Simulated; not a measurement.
# B2C, BLYP: a self-consistent calculation at fixed positions

Program: an electronic-structure code (development build), plane waves with its own PAW datasets. The cell is a known structure type with other elements put in, then strained and with its atoms displaced. It was generated, and needn't be a real material.

## Input

Lengths are in Å, energies in eV and positions fractional. Keys for the starting density, mixing and convergence are left out.

```yaml
crystal:
  lattice:
    - [2.488747, -0.001867, -0.009832]
    - [-1.245991, 2.172432, 0.009619]
    - [-0.011599, 0.006407, 2.945881]
  atoms:
    - { symbol: B, position: [0.307521, 0.65214, 0.497599] }
    - { symbol: B, position: [0.68299, 0.382333, 0.510787] }
    - { symbol: C, position: [0.984973, 0.988293, 0.989082] }
kpoints:
  mp_grid: { grid: [8, 8, 6], shift: [0.0, 0.0, 0.0] }
magnetization:
  spin_polarized: false
scf:
  occupations: { method: cold, width: 0.0899 }
  lower_state_search: "off"
hamiltonian:
  pseudopotentials: { kind: paw }
  xc: blyp
basis:
  ecutwfc: 420
```

## Result

- Free energy: -554.4494 eV per cell, -184.8165 eV per atom (its zero depends on the PAW datasets)
- Energy extrapolated to zero smearing: -554.4492 eV per cell
- Valence electrons: 10
- k-points at the start of the run: 196
- Spin: not polarised

Electrons near each atom are the smooth valence density's integral over a sphere (radii in Å: B 1.15, C 1.06). The spheres may overlap, only waves up to 11 Å⁻¹ are summed, and the values aren't ionic charges.

| Atom | Electrons |
|---|---|
| B 1 | 4.47 |
| B 2 | 4.49 |
| C 3 | 3.68 |

Long-wave Fourier components of the smooth valence density, as its integral over the cell times exp(-iG·r), in electrons:

| h k l | d, Å | Re | Im |
|---|---|---|---|
| 0 0 1 | 2.946 | -0.79 | 0.21 |
| 0 1 0 | 2.171 | 0.26 | 0.21 |
| 1 -1 0 | 2.161 | 0.72 | -0.06 |
| 1 0 0 | 2.158 | 0.83 | 0.11 |
| 0 1 1 | 1.752 | 1.42 | 0.02 |
| 1 -1 -1 | 1.750 | 1.12 | 0.02 |
| 1 0 -1 | 1.745 | 1.08 | 0.04 |
| 0 1 -1 | 1.744 | 1.39 | -0.04 |
| 1 0 1 | 1.737 | 1.02 | 0.12 |
| 1 -1 1 | 1.735 | 1.12 | 0.11 |
| 0 0 2 | 1.473 | 0.93 | 0.03 |
| 1 -2 0 | 1.252 | -0.05 | -0.05 |
| 1 1 0 | 1.250 | -0.09 | 0.04 |
| 2 -1 0 | 1.244 | -0.22 | -0.04 |

This state isn't known to be the ground state.
